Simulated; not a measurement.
# Nd4Co4Si2C2, PBE: a self-consistent calculation at fixed positions

Program: an electronic-structure code (development build), plane waves with its own PAW datasets. The cell is strained, with displaced atoms. It was generated, and needn't be a real material.

## Input

Lengths are in Å, energies in eV and positions fractional. Keys for the starting density, mixing and convergence are left out.

```yaml
crystal:
  lattice:
    - [-1.978093, 2.984728, 4.419584]
    - [7.879137, 0.037504, -0.040522]
    - [2.00682, 3.037737, -4.443032]
  atoms:
    - { symbol: Nd, position: [0.313403, 0.416787, 0.703388] }
    - { symbol: Nd, position: [0.289573, 0.898075, 0.690439] }
    - { symbol: Nd, position: [0.69785, 0.07815, 0.34076] }
    - { symbol: Nd, position: [0.674733, 0.575539, 0.320484] }
    - { symbol: Co, position: [0.789393, 0.25659, 0.790142] }
    - { symbol: Co, position: [0.800138, 0.770466, 0.7954] }
    - { symbol: Co, position: [0.217162, 0.230031, 0.220234] }
    - { symbol: Co, position: [0.231913, 0.737689, 0.206192] }
    - { symbol: Si, position: [0.997879, 0.992573, 0.973608] }
    - { symbol: Si, position: [0.980577, 0.494225, 0.991127] }
    - { symbol: C, position: [0.48964, 0.238604, 0.50501] }
    - { symbol: C, position: [0.504547, 0.756249, 0.508727] }
kpoints:
  mp_grid: { grid: [4, 3, 4], shift: [0.5, 0.5, 0.0] }
magnetization:
  spin_polarized: false
scf:
  occupations: { method: fermi_dirac }
  lower_state_search: "off"
hamiltonian:
  pseudopotentials: { kind: paw }
  xc: pbe
basis:
  ecutwfc: 420
```

## Result

- Free energy: -51600.9728 eV per cell, -4300.0811 eV per atom (its zero depends on the PAW datasets)
- Energy extrapolated to zero smearing: -51599.8040 eV per cell
- Valence electrons: 140
- k-points at the start of the run: 24
- Spin: not polarised

Electrons near each atom are the smooth valence density's integral over a sphere (radii in Å: Nd 1.40, Co 1.39, Si 1.40, C 1.06). The spheres may overlap, only waves up to 11 Å⁻¹ are summed, and the values aren't ionic charges.

| Atom | Electrons |
|---|---|
| Nd 1 | 11.58 |
| Nd 2 | 11.60 |
| Nd 3 | 11.63 |
| Nd 4 | 11.59 |
| Co 5 | 17.33 |
| Co 6 | 17.55 |
| Co 7 | 17.37 |
| Co 8 | 17.32 |
| Si 9 | 3.73 |
| Si 10 | 3.52 |
| C 11 | 4.17 |
| C 12 | 4.11 |

Long-wave Fourier components of the smooth valence density, as its integral over the cell times exp(-iG·r), in electrons:

| h k l | d, Å | Re | Im |
|---|---|---|---|
| 0 1 0 | 7.169 | 1.71 | 1.01 |
| 0 0 1 | 4.995 | -3.27 | 2.11 |
| 1 0 0 | 4.960 | -2.82 | -1.11 |
| 1 -1 -1 | 4.743 | -0.64 | -0.04 |
| 0 1 1 | 4.653 | -2.05 | 2.21 |
| 1 -1 0 | 4.599 | 0.95 | 1.40 |
| 1 0 -1 | 4.421 | 42.8 | -5.70 |
| 0 1 -1 | 3.704 | -0.50 | 0.99 |
| 1 1 0 | 3.703 | 4.19 | 0.36 |
| 1 -2 -1 | 3.612 | -47.1 | 2.69 |
| 0 2 0 | 3.585 | -40.5 | 0.69 |
| 0 2 1 | 3.311 | -43.6 | 0.33 |
| 1 -2 0 | 3.282 | -22.5 | 1.79 |
| 1 1 -1 | 3.214 | 4.85 | -1.38 |

This state isn't known to be the ground state.
